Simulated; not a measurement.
# Ge2B2Li4O4As, r2SCAN: a self-consistent calculation at fixed positions

Program: an electronic-structure code (development build), plane waves with its own PAW datasets. The cell is a stack of two films. It was generated, and needn't be a real material.

## Input

Lengths are in Å, energies in eV and positions fractional. Keys for the starting density, mixing and convergence are left out.

```yaml
crystal:
  lattice:
    - [4.454929, -0.010219, -0.007215]
    - [2.218379, 3.970958, -0.02628]
    - [-0.017135, -0.060565, 10.521247]
  atoms:
    - { symbol: Ge, position: [0.887626, 0.895928, 0.113468] }
    - { symbol: Ge, position: [0.220662, 0.215587, 0.414295] }
    - { symbol: B, position: [0.253758, 0.207811, 0.185231] }
    - { symbol: Li, position: [0.568987, 0.540504, 0.258607] }
    - { symbol: Li, position: [0.559721, 0.558112, 0.022755] }
    - { symbol: Li, position: [0.56614, 0.541217, 0.530396] }
    - { symbol: Li, position: [0.919851, 0.870203, 0.309284] }
    - { symbol: O, position: [0.94786, 0.417313, 0.910626] }
    - { symbol: O, position: [0.982789, 0.557873, 0.665109] }
    - { symbol: O, position: [0.766954, 0.118337, 0.716042] }
    - { symbol: O, position: [0.352441, 0.726742, 0.773103] }
    - { symbol: As, position: [0.775326, 0.464164, 0.771187] }
    - { symbol: B, position: [0.094865, 0.812563, 0.681547] }
kpoints:
  mp_grid: { grid: [5, 5, 2], shift: [0.5, 0.0, 0.0] }
magnetization:
  spin_polarized: false
scf:
  occupations: { method: cold, width: 0.0132 }
  lower_state_search: "off"
hamiltonian:
  pseudopotentials: { kind: paw }
  xc: r2scan
basis:
  ecutwfc: 500
```

## Result

- Free energy: -16873.6359 eV per cell, -1297.9720 eV per atom (its zero depends on the PAW datasets)
- Energy extrapolated to zero smearing: -16873.6359 eV per cell
- Valence electrons: 85
- k-points at the start of the run: 26
- Spin: not polarised

Electrons near each atom are the smooth valence density's integral over a sphere (radii in Å: Ge 1.40, B 1.15, Li 1.40, O 0.95, As 1.40). The spheres may overlap, only waves up to 11 Å⁻¹ are summed, and the values aren't ionic charges.

| Atom | Electrons |
|---|---|
| Ge 1 | 12.75 |
| Ge 2 | 12.70 |
| B 3 | 2.21 |
| Li 4 | 2.66 |
| Li 5 | 2.85 |
| Li 6 | 2.62 |
| Li 7 | 3.04 |
| O 8 | 5.82 |
| O 9 | 6.01 |
| O 10 | 5.94 |
| O 11 | 6.01 |
| As 12 | 17.37 |
| B 13 | 4.44 |

Long-wave Fourier components of the smooth valence density, as its integral over the cell times exp(-iG·r), in electrons:

| h k l | d, Å | Re | Im |
|---|---|---|---|
| 0 0 1 | 10.521 | 0.91 | 12.7 |
| 0 0 2 | 5.260 | -17.6 | -1.35 |
| 0 1 0 | 3.976 | -9.41 | -2.72 |
| 1 0 0 | 3.894 | 17.0 | 11.2 |
| 1 1 0 | 3.879 | -2.31 | -7.88 |
| 0 1 -1 | 3.733 | 1.80 | 30.5 |
| 0 1 1 | 3.705 | -0.94 | -9.73 |
| 1 0 1 | 3.655 | -8.12 | 15.4 |
| 1 1 -1 | 3.649 | -6.92 | -3.10 |
| 1 0 -1 | 3.649 | 17.3 | 13.4 |
| 1 1 1 | 3.630 | 23.0 | 11.0 |
| 0 0 3 | 3.507 | -2.13 | -29.0 |
| 0 1 -2 | 3.189 | -8.92 | 3.87 |
| 0 1 2 | 3.154 | 21.9 | -13.9 |

This state isn't known to be the ground state.
